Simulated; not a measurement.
# K8C8, r2SCAN: a self-consistent calculation at fixed positions

Program: an electronic-structure code (development build), plane waves with its own PAW datasets. The cell is a known structure type with other elements put in, then strained and with its atoms displaced. It was generated, and needn't be a real material.

## Input

Lengths are in Å, energies in eV and positions fractional. Keys for the starting density, mixing and convergence are left out.

```yaml
crystal:
  lattice:
    - [6.250318, 0.002951, -0.006599]
    - [0.002838, 6.00937, 0.011591]
    - [-0.01146, 0.020931, 10.892888]
  atoms:
    - { symbol: K, position: [0.418641, 0.927823, 0.045158] }
    - { symbol: K, position: [0.093989, 0.075267, 0.536728] }
    - { symbol: K, position: [0.882229, 0.581079, 0.961277] }
    - { symbol: K, position: [0.606095, 0.44094, 0.46001] }
    - { symbol: K, position: [0.172254, 0.662151, 0.330185] }
    - { symbol: K, position: [0.365069, 0.343277, 0.832985] }
    - { symbol: K, position: [0.647003, 0.8387, 0.660287] }
    - { symbol: K, position: [0.849794, 0.181145, 0.157873] }
    - { symbol: C, position: [0.318757, 0.175366, 0.278335] }
    - { symbol: C, position: [0.173479, 0.845125, 0.784929] }
    - { symbol: C, position: [0.815812, 0.335626, 0.710524] }
    - { symbol: C, position: [0.672182, 0.663815, 0.219898] }
    - { symbol: C, position: [0.408339, 0.418818, 0.131459] }
    - { symbol: C, position: [0.05532, 0.58092, 0.645529] }
    - { symbol: C, position: [0.930668, 0.071089, 0.85842] }
    - { symbol: C, position: [0.575165, 0.920504, 0.35567] }
kpoints:
  mp_grid: { grid: [3, 3, 2], shift: [0.0, 0.5, 0.0] }
magnetization:
  spin_polarized: false
scf:
  occupations: { method: fermi_dirac }
  lower_state_search: "off"
hamiltonian:
  pseudopotentials: { kind: paw }
  xc: r2scan
basis:
  ecutwfc: 500
```

## Result

- Free energy: -14321.4477 eV per cell, -895.0905 eV per atom (its zero depends on the PAW datasets)
- Energy extrapolated to zero smearing: -14321.2458 eV per cell
- Valence electrons: 104
- k-points at the start of the run: 10
- Spin: not polarised

Electrons near each atom are the smooth valence density's integral over a sphere (radii in Å: K 1.40, C 1.06). The spheres may overlap, only waves up to 11 Å⁻¹ are summed, and the values aren't ionic charges.

| Atom | Electrons |
|---|---|
| K 1 | 7.85 |
| K 2 | 7.83 |
| K 3 | 7.83 |
| K 4 | 7.84 |
| K 5 | 7.84 |
| K 6 | 7.83 |
| K 7 | 7.84 |
| K 8 | 7.83 |
| C 9 | 3.10 |
| C 10 | 3.10 |
| C 11 | 3.11 |
| C 12 | 3.11 |
| C 13 | 3.09 |
| C 14 | 3.09 |
| C 15 | 3.08 |
| C 16 | 3.09 |

Long-wave Fourier components of the smooth valence density, as its integral over the cell times exp(-iG·r), in electrons:

| h k l | d, Å | Re | Im |
|---|---|---|---|
| 0 0 1 | 10.893 | 0.40 | -0.42 |
| 1 0 0 | 6.250 | -1.90 | 1.65 |
| 0 1 0 | 6.009 | -1.02 | 0.40 |
| 0 0 2 | 5.446 | -3.90 | -1.34 |
| 1 0 -1 | 5.426 | 0.80 | -6.83 |
| 1 0 1 | 5.416 | -2.24 | 7.71 |
| 0 1 1 | 5.270 | -0.10 | -1.77 |
| 0 1 -1 | 5.253 | 0.02 | -2.99 |
| 1 1 0 | 4.334 | 0.43 | -5.03 |
| 1 -1 0 | 4.330 | 1.04 | -2.67 |
| 1 0 -2 | 4.111 | -9.97 | 3.15 |
| 1 0 2 | 4.102 | 10.4 | 1.75 |
| 0 1 2 | 4.043 | -0.61 | -8.99 |
| 1 -1 -1 | 4.029 | -9.05 | -6.92 |

This state isn't known to be the ground state.
